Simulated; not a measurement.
# Ge2Ga6, a composed functional: a self-consistent calculation at fixed positions

Program: an electronic-structure code (development build), plane waves with its own PAW datasets. The cell is a known structure type with other elements put in, at an estimated volume. It was generated, and needn't be a real material.

## Input

Lengths are in Å, energies in eV and positions fractional. Keys for the starting density, mixing and convergence are left out.

```yaml
crystal:
  lattice:
    - [3.537879, 2.042596, 3.322766]
    - [-3.537879, 2.042596, 3.322766]
    - [0.0, -4.085192, 3.322766]
  atoms:
    - { symbol: Ge, position: [0.269, 0.269, 0.269] }
    - { symbol: Ge, position: [0.731, 0.731, 0.731] }
    - { symbol: Ga, position: [0.797, 0.252, 0.797] }
    - { symbol: Ga, position: [0.797, 0.797, 0.252] }
    - { symbol: Ga, position: [0.252, 0.797, 0.797] }
    - { symbol: Ga, position: [0.203, 0.748, 0.203] }
    - { symbol: Ga, position: [0.748, 0.203, 0.203] }
    - { symbol: Ga, position: [0.203, 0.203, 0.748] }
kpoints:
  mp_grid: { grid: [2, 2, 2], shift: [0, 0, 0] }
magnetization:
  spin_polarized: false
scf:
  occupations: { method: fermi_dirac, width: 0.0508 }
hamiltonian:
  pseudopotentials: { kind: paw }
  xc: { exchange: pbe, correlation: pbe, exx: { coeff: 0.092 } }
basis:
  ecutwfc: 420
```

## Result

The hybrid ran on the mesh above. Its free energy and density were then corrected to a 4×4×4 mesh, by adding the change that a PBE run showed between the two meshes.

- Free energy: -31282.6145 eV per cell, -3910.3268 eV per atom (its zero depends on the PAW datasets)
- Valence electrons: 106
- k-points at the start of the run: 4
- Spin: not polarised

Electrons near each atom are the smooth valence density's integral over a sphere (radii in Å: Ge 1.40, Ga 1.40). The spheres may overlap, only waves up to 11 Å⁻¹ are summed, and the values aren't ionic charges.

| Atom | Electrons |
|---|---|
| Ge 1 | 12.91 |
| Ge 2 | 12.91 |
| Ga 3 | 12.52 |
| Ga 4 | 12.52 |
| Ga 5 | 12.52 |
| Ga 6 | 12.52 |
| Ga 7 | 12.52 |
| Ga 8 | 12.52 |

Long-wave Fourier components of the smooth valence density, as its integral over the cell times exp(-iG·r), in electrons:

| h k l | d, Å | Re | Im |
|---|---|---|---|
| 1 0 0 | 5.220 | 9.97 | 0.00 |
| 0 0 1 | 5.220 | 9.97 | 0.00 |
| 0 1 0 | 5.220 | 9.97 | 0.00 |
| 0 1 1 | 3.867 | 0.77 | 0.00 |
| 1 0 1 | 3.867 | 0.77 | 0.00 |
| 1 1 0 | 3.867 | 0.77 | 0.00 |
| 1 -1 0 | 3.538 | 2.84 | 0.00 |
| 1 0 -1 | 3.538 | 2.84 | 0.00 |
| 0 1 -1 | 3.538 | 2.84 | 0.00 |
| 1 1 1 | 3.323 | 39.9 | 0.00 |
| 1 -1 1 | 2.929 | -12.6 | 0.00 |
| 1 -1 -1 | 2.929 | -12.6 | 0.00 |
| 1 1 -1 | 2.929 | -12.6 | 0.00 |
| 2 0 0 | 2.610 | -61.4 | 0.00 |

This state isn't known to be the ground state.
